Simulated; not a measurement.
# Si2Re2Mg, PBE: a self-consistent calculation at fixed positions

Program: an electronic-structure code (development build), plane waves with its own PAW datasets. The cell is a known structure type with other elements put in, at an estimated volume. It was generated, and needn't be a real material.

## Input

Lengths are in Å, energies in eV and positions fractional. Keys for the starting density, mixing and convergence are left out.

```yaml
crystal:
  lattice:
    - [3.656254, 0.0, 0.0]
    - [-1.828127, 3.166411, 0.0]
    - [0.0, 0.0, 6.298024]
  atoms:
    - { symbol: Si, position: [0.33333, 0.66667, 0.3773] }
    - { symbol: Si, position: [0.66667, 0.33333, 0.6227] }
    - { symbol: Re, position: [0.33333, 0.66667, 0.7346] }
    - { symbol: Re, position: [0.66667, 0.33333, 0.2654] }
    - { symbol: Mg, position: [0.0, 0.0, 0.0] }
kpoints:
  mp_grid: { grid: [6, 6, 3], shift: [0.0, 0.0, 0.0] }
magnetization:
  spin_polarized: false
scf:
  occupations: { method: fermi_dirac }
  lower_state_search: "off"
hamiltonian:
  pseudopotentials: { kind: paw }
  xc: pbe
basis:
  ecutwfc: 420
```

## Result

- Free energy: -24926.0380 eV per cell, -4985.2076 eV per atom (its zero depends on the PAW datasets)
- Energy extrapolated to zero smearing: -24925.9491 eV per cell
- Valence electrons: 48
- k-points at the start of the run: 17
- Spin: not polarised

Electrons near each atom are the smooth valence density's integral over a sphere (radii in Å: Si 1.40, Re 1.40, Mg 1.40). The spheres may overlap, only waves up to 11 Å⁻¹ are summed, and the values aren't ionic charges.

| Atom | Electrons |
|---|---|
| Si 1 | 4.90 |
| Si 2 | 4.90 |
| Re 3 | 14.43 |
| Re 4 | 14.43 |
| Mg 5 | 9.36 |

Long-wave Fourier components of the smooth valence density, as its integral over the cell times exp(-iG·r), in electrons:

| h k l | d, Å | Re | Im |
|---|---|---|---|
| 0 0 1 | 6.298 | 2.10 | 0.00 |
| 0 1 0 | 3.166 | -2.84 | 0.00 |
| 1 0 0 | 3.166 | -2.84 | 0.00 |
| 1 -1 0 | 3.166 | -2.84 | 0.00 |
| 0 0 2 | 3.149 | -9.86 | 0.00 |
| 0 1 1 | 2.829 | -3.89 | 0.00 |
| 0 1 -1 | 2.829 | 20.6 | 0.00 |
| 1 0 1 | 2.829 | 20.6 | 0.00 |
| 1 0 -1 | 2.829 | -3.89 | 0.00 |
| 1 -1 1 | 2.829 | -3.89 | 0.00 |
| 1 -1 -1 | 2.829 | 20.6 | 0.00 |
| 0 1 2 | 2.233 | 13.1 | 0.00 |
| 0 1 -2 | 2.233 | 10.1 | 0.00 |
| 1 0 2 | 2.233 | 10.1 | 0.00 |

This state isn't known to be the ground state.
